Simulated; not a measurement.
# Sr6O, r2SCAN: a self-consistent calculation at fixed positions

Program: an electronic-structure code (development build), plane waves with its own PAW datasets. The system is an isolated atom, molecule or cluster in a periodic box.

## Input

Lengths are in Å, energies in eV and positions fractional. Keys for the starting density, mixing and convergence are left out.

```yaml
crystal:
  lattice:
    - [15.320062, 0.0, 0.0]
    - [0.0, 15.289284, 0.0]
    - [0.0, 0.0, 15.837136]
  atoms:
    - { symbol: Sr, position: [0.551200136, 0.532457231, 0.649981504] }
    - { symbol: Sr, position: [0.585671107, 0.637439497, 0.443198322] }
    - { symbol: Sr, position: [0.638167884, 0.40892917, 0.469807809] }
    - { symbol: O, position: [0.502479287, 0.504481323, 0.501132636] }
    - { symbol: Sr, position: [0.361832116, 0.595181232, 0.524283693] }
    - { symbol: Sr, position: [0.426517468, 0.362560503, 0.554718103] }
    - { symbol: Sr, position: [0.447760305, 0.465149046, 0.350018496] }
kpoints:
  mp_grid: { grid: [1, 1, 1], shift: [0.0, 0.0, 0.0] }
magnetization:
  spin_polarized: false
scf:
  occupations: { method: fermi_dirac, width: 0.0672 }
  lower_state_search: "off"
hamiltonian:
  pseudopotentials: { kind: paw }
  xc: r2scan
basis:
  ecutwfc: 500
```

## Result

- Free energy: -21894.6322 eV per cell, -3127.8046 eV per atom (its zero depends on the PAW datasets)
- Energy extrapolated to zero smearing: -21894.4655 eV per cell
- Valence electrons: 66
- k-points at the start of the run: 1
- Spin: not polarised

Electrons near each atom are the smooth valence density's integral over a sphere (radii in Å: Sr 1.40, O 0.95). The spheres may overlap, only waves up to 11 Å⁻¹ are summed, and the values aren't ionic charges.

| Atom | Electrons |
|---|---|
| Sr 1 | 8.00 |
| Sr 2 | 7.98 |
| Sr 3 | 7.99 |
| O 4 | 5.67 |
| Sr 5 | 7.97 |
| Sr 6 | 7.99 |
| Sr 7 | 7.98 |

Long-wave Fourier components of the smooth valence density, as its integral over the cell times exp(-iG·r), in electrons:

| h k l | d, Å | Re | Im |
|---|---|---|---|
| 0 0 1 | 15.837 | -54.2 | -0.42 |
| 1 0 0 | 15.320 | -53.3 | 0.68 |
| 0 1 0 | 15.289 | -53.1 | 0.22 |
| 1 0 1 | 11.011 | 43.8 | -0.42 |
| 1 0 -1 | 11.011 | 42.6 | -0.73 |
| 0 1 1 | 11.000 | 43.0 | 0.05 |
| 0 1 -1 | 11.000 | 43.0 | -0.58 |
| 1 1 0 | 10.822 | 43.1 | -0.46 |
| 1 -1 0 | 10.822 | 43.4 | -0.64 |
| 1 1 1 | 8.935 | -34.6 | 0.47 |
| 1 1 -1 | 8.935 | -35.4 | 0.43 |
| 1 -1 1 | 8.935 | -33.3 | 0.28 |
| 1 -1 -1 | 8.935 | -34.6 | 0.73 |
| 0 0 2 | 7.919 | 29.7 | 0.68 |

This state isn't known to be the ground state.
